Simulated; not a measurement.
# HoSi2Mn2, r2SCAN +U: a self-consistent calculation at fixed positions

Program: an electronic-structure code (development build), plane waves with its own PAW datasets. The cell matches entry 1538701 of the Crystallography Open Database, at 1.022 times its volume per atom.

## Input

Lengths are in Å, energies in eV and positions fractional. Keys for the starting density, mixing and convergence are left out.

```yaml
crystal:
  lattice:
    - [-1.96839523, 1.96839523, 5.24905393]
    - [1.96839523, -1.96839523, 5.24905393]
    - [1.96839523, 1.96839523, -5.24905393]
  atoms:
    - { symbol: Ho, position: [0.0, 0.0, 0.0] }
    - { symbol: Si, position: [0.372, 0.372, 0.0] }
    - { symbol: Si, position: [0.628, 0.628, 0.0] }
    - { symbol: Mn, position: [0.75, 0.25, 0.5] }
    - { symbol: Mn, position: [0.25, 0.75, 0.5] }
kpoints:
  mp_grid: { grid: [5, 5, 6], shift: [0.0, 0.0, 0.0] }
magnetization:
  spin_polarized: true
scf:
  occupations: { method: fermi_dirac }
hamiltonian:
  pseudopotentials: { kind: paw }
  xc: r2scan
  hubbard: { projectors: atomic, sites: [{ species: Ho, l: f, u_eff: 5.95 }] }
basis:
  ecutwfc: 500
```

## Result

- Free energy: -20420.8742 eV per cell, -4084.1748 eV per atom (its zero depends on the PAW datasets)
- Energy extrapolated to zero smearing: -20420.8341 eV per cell
- Valence electrons: 59
- k-points at the start of the run: 76 (the crystal's symmetry wasn't imposed)
- Spin: collinear
- Total spin moment of the cell: about 0.1 μB

Electrons near each atom are the smooth valence density's integral over a sphere (radii in Å: Ho 1.40, Si 1.40, Mn 1.40). The spheres may overlap, only waves up to 11 Å⁻¹ are summed, and the values aren't ionic charges. The spin moments are the program's own, from other spheres that don't overlap.

| Atom | Electrons | Spin moment, μB |
|---|---|---|
| Ho 1 | 18.71 | -4.17 |
| Si 2 | 3.77 | -0.09 |
| Si 3 | 3.77 | -0.09 |
| Mn 4 | 14.82 | 2.25 |
| Mn 5 | 14.82 | 2.25 |

Eigenvalues of the Hubbard occupation matrices (spin up; spin down):

- Ho 1 4f: 0.00 0.00 0.00 0.01 1.00 1.00 1.00; 1.00 1.00 1.00 1.00 1.00 1.00 1.00

Long-wave Fourier components of the smooth valence density, as its integral over the cell times exp(-iG·r), in electrons:

| h k l | d, Å | Re | Im |
|---|---|---|---|
| 1 1 -1 | 5.249 | -8.96 | 0.00 |
| 0 1 0 | 3.686 | 12.8 | 0.00 |
| 0 1 -1 | 3.686 | 12.8 | 0.00 |
| 1 0 0 | 3.686 | 12.8 | 0.00 |
| 1 0 -1 | 3.686 | 12.8 | 0.00 |
| 0 0 1 | 2.784 | -5.50 | 0.00 |
| 1 -1 0 | 2.784 | -5.50 | 0.00 |
| 2 2 -2 | 2.624 | 29.6 | 0.00 |
| 1 2 -2 | 2.615 | 13.1 | 0.00 |
| 1 2 -1 | 2.615 | 13.1 | 0.00 |
| 2 1 -2 | 2.615 | 13.1 | 0.00 |
| 2 1 -1 | 2.615 | 13.1 | 0.00 |
| 0 2 -1 | 2.459 | 29.4 | 0.00 |
| 1 1 0 | 2.459 | 29.4 | 0.00 |

This state isn't known to be the ground state. An open f shell has many self-consistent states, and a run often ends in a higher one.
